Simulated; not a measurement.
# RuBa2Pt, a composed functional: a self-consistent calculation at fixed positions

Program: an electronic-structure code (development build), plane waves with its own PAW datasets. The cell is a known structure type with other elements put in, then strained and with its atoms displaced. It was generated, and needn't be a real material.

## Input

Lengths are in Å, energies in eV and positions fractional. Keys for the starting density, mixing and convergence are left out.

```yaml
crystal:
  lattice:
    - [4.285017, 9.8e-05, -0.02683]
    - [-2.142424, 3.788792, 0.00487]
    - [-0.04558, -2.542633, 6.955565]
  atoms:
    - { symbol: Ru, position: [0.508315, 0.000374, 0.500303] }
    - { symbol: Ba, position: [0.242008, 0.482889, 0.722539] }
    - { symbol: Ba, position: [0.771724, 0.527059, 0.285707] }
    - { symbol: Pt, position: [0.003356, 0.00501, 0.991992] }
kpoints:
  mp_grid: { grid: [3, 3, 2], shift: [0, 0, 0] }
magnetization:
  spin_polarized: false
scf:
  occupations: { method: fermi_dirac }
hamiltonian:
  pseudopotentials: { kind: paw }
  xc:
    exchange: pbe
    correlation: pbe
    exx: { coeff: 0.487, omega: 0.323 }
basis:
  ecutwfc: 420
```

## Result

The hybrid ran on the mesh above. Its free energy and density were then corrected to a 5×5×3 mesh, by adding the change that a PBE run showed between the two meshes.

- Free energy: -30325.3651 eV per cell, -7581.3413 eV per atom (its zero depends on the PAW datasets)
- Valence electrons: 54
- k-points at the start of the run: 10
- Spin: not polarised

Electrons near each atom are the smooth valence density's integral over a sphere (radii in Å: Ru 1.40, Ba 1.40, Pt 1.40). The spheres may overlap, only waves up to 11 Å⁻¹ are summed, and the values aren't ionic charges.

| Atom | Electrons |
|---|---|
| Ru 1 | 15.35 |
| Ba 2 | 7.49 |
| Ba 3 | 7.48 |
| Pt 4 | 17.03 |

Long-wave Fourier components of the smooth valence density, as its integral over the cell times exp(-iG·r), in electrons:

| h k l | d, Å | Re | Im |
|---|---|---|---|
| 0 0 1 | 6.949 | -1.28 | 0.94 |
| 0 1 -1 | 3.731 | 1.99 | -1.07 |
| 1 -1 0 | 3.677 | 1.87 | 0.72 |
| 1 0 0 | 3.663 | 2.30 | 0.29 |
| 0 1 0 | 3.556 | 15.0 | -0.14 |
| 1 0 -1 | 3.527 | 14.9 | -1.31 |
| 1 -1 1 | 3.502 | 14.9 | 0.51 |
| 0 0 2 | 3.475 | 15.6 | 1.63 |
| 0 1 -2 | 3.071 | 28.1 | -1.34 |
| 1 -1 -1 | 3.046 | 27.9 | -0.85 |
| 1 0 1 | 3.014 | 27.5 | -0.66 |
| 1 0 -2 | 2.799 | 2.71 | -0.78 |
| 0 1 1 | 2.798 | 2.96 | 0.12 |
| 1 -1 2 | 2.768 | 2.90 | 1.49 |

This state isn't known to be the ground state.
